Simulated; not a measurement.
# KCl, r2SCAN: a self-consistent calculation at fixed positions

Program: an electronic-structure code (development build), plane waves with its own PAW datasets. The cell matches entry 9003112 of the Crystallography Open Database, at 1.020 times its volume per atom.

## Input

Lengths are in Å, energies in eV and positions fractional. Keys for the starting density, mixing and convergence are left out.

```yaml
crystal:
  lattice:
    - [0.0, 3.16498112, 3.16498112]
    - [3.16498112, 0.0, 3.16498112]
    - [3.16498112, 3.16498112, 0.0]
  atoms:
    - { symbol: K, position: [0.0, 0.0, 0.0] }
    - { symbol: Cl, position: [0.5, 0.5, 0.5] }
kpoints:
  mp_grid: { grid: [5, 5, 5], shift: [0.0, 0.0, 0.0] }
magnetization:
  spin_polarized: false
scf:
  occupations: { method: fermi_dirac }
  lower_state_search: "off"
hamiltonian:
  pseudopotentials: { kind: paw }
  xc: r2scan
basis:
  ecutwfc: 500
```

## Result

- Free energy: -2630.4720 eV per cell, -1315.2360 eV per atom (its zero depends on the PAW datasets)
- Energy extrapolated to zero smearing: -2630.4720 eV per cell
- Valence electrons: 16
- k-points at the start of the run: 10
- Spin: not polarised

Electrons near each atom are the smooth valence density's integral over a sphere (radii in Å: K 1.40, Cl 1.28). The spheres may overlap, only waves up to 11 Å⁻¹ are summed, and the values aren't ionic charges.

| Atom | Electrons |
|---|---|
| K 1 | 7.82 |
| Cl 2 | 6.23 |

Long-wave Fourier components of the smooth valence density, as its integral over the cell times exp(-iG·r), in electrons:

| h k l | d, Å | Re | Im |
|---|---|---|---|
| 1 1 1 | 3.655 | 1.36 | 0.00 |
| 0 0 1 | 3.655 | 1.36 | 0.00 |
| 0 1 0 | 3.655 | 1.36 | 0.00 |
| 1 0 0 | 3.655 | 1.36 | 0.00 |
| 0 1 1 | 3.165 | 9.14 | 0.00 |
| 1 0 1 | 3.165 | 9.14 | 0.00 |
| 1 1 0 | 3.165 | 9.14 | 0.00 |
| 1 2 1 | 2.238 | 5.50 | 0.00 |
| 2 1 1 | 2.238 | 5.50 | 0.00 |
| 1 1 2 | 2.238 | 5.50 | 0.00 |
| 1 -1 0 | 2.238 | 5.50 | 0.00 |
| 0 1 -1 | 2.238 | 5.50 | 0.00 |
| 1 0 -1 | 2.238 | 5.50 | 0.00 |
| 0 2 1 | 1.909 | 1.58 | 0.00 |

This state isn't known to be the ground state.
